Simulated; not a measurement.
# As4Br4Gd4, PBE: a self-consistent calculation at fixed positions

Program: an electronic-structure code (development build), plane waves with its own PAW datasets. The cell is a known structure type with other elements put in, at an estimated volume. It was generated, and needn't be a real material.

## Input

Lengths are in Å, energies in eV and positions fractional. Keys for the starting density, mixing and convergence are left out.

```yaml
crystal:
  lattice:
    - [2.12027083, 6.36081147, -8.82048902]
    - [4.24054065, 0.0, 0.0]
    - [-2.12027083, 2.12026982, 8.82048902]
  atoms:
    - { symbol: As, position: [0.25, 0.0, 0.25] }
    - { symbol: As, position: [0.75, 0.0, 0.75] }
    - { symbol: As, position: [0.0, 0.5, 0.0] }
    - { symbol: As, position: [0.5, 0.5, 0.5] }
    - { symbol: Br, position: [0.34275, 0.3145, 0.97175] }
    - { symbol: Br, position: [0.84275, 0.3145, 0.47175] }
    - { symbol: Br, position: [0.15725, 0.6855, 0.52825] }
    - { symbol: Br, position: [0.65725, 0.6855, 0.02825] }
    - { symbol: Gd, position: [0.44025, 0.1195, 0.67925], spin: 7.0 }
    - { symbol: Gd, position: [0.94025, 0.1195, 0.17925], spin: -7.0 }
    - { symbol: Gd, position: [0.05975, 0.8805, 0.82075], spin: 7.0 }
    - { symbol: Gd, position: [0.55975, 0.8805, 0.32075], spin: -7.0 }
kpoints:
  mp_grid: { grid: [3, 5, 3], shift: [0.5, 0.5, 0.5] }
magnetization:
  spin_polarized: true
scf:
  occupations: { method: cold, width: 0.0247 }
hamiltonian:
  pseudopotentials: { kind: paw }
  xc: pbe
basis:
  ecutwfc: 420
```

## Result

- Free energy: -67902.2152 eV per cell, -5658.5179 eV per atom (its zero depends on the PAW datasets)
- Energy extrapolated to zero smearing: -67902.2151 eV per cell
- Valence electrons: 160
- k-points at the start of the run: 23
- Spin: collinear
- Total spin moment of the cell: about 0.0 μB

Electrons near each atom are the smooth valence density's integral over a sphere (radii in Å: As 1.40, Br 1.40, Gd 1.40). The spheres may overlap, only waves up to 11 Å⁻¹ are summed, and the values aren't ionic charges. The spin moments are the program's own, from other spheres that don't overlap.

| Atom | Electrons | Spin moment, μB |
|---|---|---|
| As 1 | 14.01 | 0.00 |
| As 2 | 14.01 | 0.00 |
| As 3 | 14.01 | 0.00 |
| As 4 | 14.01 | 0.00 |
| Br 5 | 6.10 | 0.00 |
| Br 6 | 6.10 | 0.00 |
| Br 7 | 6.10 | 0.00 |
| Br 8 | 6.10 | 0.00 |
| Gd 9 | 15.68 | 6.75 |
| Gd 10 | 15.68 | -6.75 |
| Gd 11 | 15.68 | 6.75 |
| Gd 12 | 15.68 | -6.75 |

Long-wave Fourier components of the smooth valence density, as its integral over the cell times exp(-iG·r), in electrons:

| h k l | d, Å | Re | Im |
|---|---|---|---|
| 1 0 -1 | 8.820 | 44.4 | 0.00 |
| 2 0 -2 | 4.410 | -4.92 | 0.00 |
| 2 0 0 | 4.123 | 31.0 | 0.00 |
| 0 1 0 | 4.123 | 31.0 | 0.00 |
| 1 1 -1 | 4.123 | 31.0 | 0.00 |
| 1 0 1 | 4.123 | 31.0 | 0.00 |
| 3 0 -1 | 3.439 | -15.6 | 0.00 |
| 1 -1 -1 | 3.439 | -15.6 | 0.00 |
| 2 1 -2 | 3.439 | -15.6 | 0.00 |
| 0 0 2 | 3.439 | -15.6 | 0.00 |
| 2 1 0 | 2.998 | 12.9 | 0.00 |
| 1 -1 1 | 2.998 | 12.9 | 0.00 |
| 3 0 -3 | 2.940 | 38.6 | 0.00 |
| 2 -1 0 | 2.839 | -43.1 | 0.00 |

This state isn't known to be the ground state.
